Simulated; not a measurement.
# La2Co2O3Se2, PBEsol: a self-consistent calculation at fixed positions

Program: an electronic-structure code (development build), plane waves with its own PAW datasets. The cell is strained, with displaced atoms. It was generated, and needn't be a real material.

## Input

Lengths are in Å, energies in eV and positions fractional. Keys for the starting density, mixing and convergence are left out.

```yaml
crystal:
  lattice:
    - [0.010837, 4.10391, 0.011205]
    - [4.10695, 0.010837, 1.8e-05]
    - [2.058853, 2.032011, -9.308782]
  atoms:
    - { symbol: La, position: [0.699311, 0.692158, 0.63483] }
    - { symbol: La, position: [0.306236, 0.323207, 0.377298] }
    - { symbol: Co, position: [0.006436, 0.518076, 0.000836] }
    - { symbol: Co, position: [0.491363, 0.986319, 0.99881] }
    - { symbol: O, position: [0.238941, 0.744855, 0.509143] }
    - { symbol: O, position: [0.74634, 0.262794, 0.501102] }
    - { symbol: O, position: [0.510029, 0.503738, 0.010783] }
    - { symbol: Se, position: [0.097582, 0.088668, 0.816886] }
    - { symbol: Se, position: [0.908818, 0.915862, 0.17957] }
kpoints:
  mp_grid: { grid: [5, 5, 2], shift: [0.5, 0.0, 0.5] }
magnetization:
  spin_polarized: false
scf:
  occupations: { method: fermi_dirac }
  lower_state_search: "off"
hamiltonian:
  pseudopotentials: { kind: paw }
  xc: pbesol
basis:
  ecutwfc: 420
```

## Result

- Free energy: -35047.7534 eV per cell, -3894.1948 eV per atom (its zero depends on the PAW datasets)
- Energy extrapolated to zero smearing: -35047.6094 eV per cell
- Valence electrons: 106
- k-points at the start of the run: 25
- Spin: not polarised

Electrons near each atom are the smooth valence density's integral over a sphere (radii in Å: La 1.40, Co 1.39, O 0.95, Se 1.40). The spheres may overlap, only waves up to 11 Å⁻¹ are summed, and the values aren't ionic charges.

| Atom | Electrons |
|---|---|
| La 1 | 8.24 |
| La 2 | 8.23 |
| Co 3 | 16.51 |
| Co 4 | 16.53 |
| O 5 | 5.69 |
| O 6 | 5.68 |
| O 7 | 5.55 |
| Se 8 | 15.04 |
| Se 9 | 15.03 |

Long-wave Fourier components of the smooth valence density, as its integral over the cell times exp(-iG·r), in electrons:

| h k l | d, Å | Re | Im |
|---|---|---|---|
| 0 0 1 | 9.314 | 26.3 | 0.67 |
| 0 0 2 | 4.657 | 27.5 | -1.71 |
| 1 0 0 | 4.012 | 12.3 | -1.37 |
| 0 1 1 | 4.011 | 11.7 | 3.79 |
| 0 1 0 | 4.011 | 11.4 | 2.88 |
| 1 0 1 | 4.003 | 11.3 | -0.76 |
| 1 0 -1 | 3.432 | -0.07 | -0.85 |
| 0 1 2 | 3.425 | 0.51 | 2.58 |
| 0 1 -1 | 3.425 | 2.69 | 2.24 |
| 1 0 2 | 3.415 | 1.72 | -1.53 |
| 0 0 3 | 3.105 | 5.60 | -1.39 |
| 1 1 1 | 2.911 | -0.18 | -1.73 |
| 1 -1 0 | 2.895 | -0.44 | -1.23 |
| 1 1 0 | 2.781 | -7.60 | 0.04 |

This state isn't known to be the ground state.
